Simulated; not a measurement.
# Ta4Se2, a composed functional: a self-consistent calculation at fixed positions

Program: an electronic-structure code (development build), plane waves with its own PAW datasets. The cell is strained, with displaced atoms. It was generated, and needn't be a real material.

## Input

Lengths are in Å, energies in eV and positions fractional. Keys for the starting density, mixing and convergence are left out.

```yaml
crystal:
  lattice:
    - [3.3465, -0.119829, 0.025131]
    - [-0.119829, 3.219405, -0.000839]
    - [0.073212, -0.002443, 9.915668]
  atoms:
    - { symbol: Ta, position: [0.278579, 0.185227, 0.744818] }
    - { symbol: Ta, position: [0.709963, 0.764838, 0.252368] }
    - { symbol: Se, position: [0.325624, 0.309716, 0.386704] }
    - { symbol: Se, position: [0.778523, 0.750022, 0.639851] }
    - { symbol: Ta, position: [0.242401, 0.285951, 0.086443] }
    - { symbol: Ta, position: [0.698094, 0.767627, 0.925048] }
kpoints:
  mp_grid: { grid: [4, 4, 1], shift: [0, 0, 0] }
magnetization:
  spin_polarized: false
scf:
  occupations: { method: fermi_dirac }
hamiltonian:
  pseudopotentials: { kind: paw }
  xc: { exchange: pbesol, correlation: pbesol, exx: { coeff: 0.175 } }
basis:
  ecutwfc: 420
```

## Result

The hybrid ran on the mesh above. Its free energy and density were then corrected to a 5×6×2 mesh, by adding the change that a PBEsol run showed between the two meshes.

- Free energy: -50188.2699 eV per cell, -8364.7117 eV per atom (its zero depends on the PAW datasets)
- Valence electrons: 84
- k-points at the start of the run: 10
- Spin: not polarised

Electrons near each atom are the smooth valence density's integral over a sphere (radii in Å: Ta 1.40, Se 1.40). The spheres may overlap, only waves up to 11 Å⁻¹ are summed, and the values aren't ionic charges.

| Atom | Electrons |
|---|---|
| Ta 1 | 11.56 |
| Ta 2 | 11.51 |
| Se 3 | 15.38 |
| Se 4 | 15.54 |
| Ta 5 | 11.46 |
| Ta 6 | 11.42 |

Long-wave Fourier components of the smooth valence density, as its integral over the cell times exp(-iG·r), in electrons:

| h k l | d, Å | Re | Im |
|---|---|---|---|
| 0 0 1 | 9.915 | -0.72 | 1.01 |
| 0 0 2 | 4.957 | -9.75 | -1.02 |
| 1 0 0 | 3.340 | -8.53 | 0.58 |
| 0 0 3 | 3.305 | 17.8 | -4.25 |
| 0 1 0 | 3.213 | -1.46 | 1.46 |
| 1 0 1 | 3.179 | -7.07 | 4.83 |
| 1 0 -1 | 3.151 | 8.90 | -3.72 |
| 0 1 1 | 3.057 | -6.37 | 7.08 |
| 0 1 -1 | 3.056 | 11.0 | -4.73 |
| 1 0 2 | 2.789 | 9.48 | -10.9 |
| 1 0 -2 | 2.751 | -8.28 | 5.66 |
| 0 1 2 | 2.697 | 5.76 | -5.10 |
| 0 1 -2 | 2.696 | -13.0 | -0.83 |
| 0 0 4 | 2.479 | -12.4 | 7.21 |

This state isn't known to be the ground state.
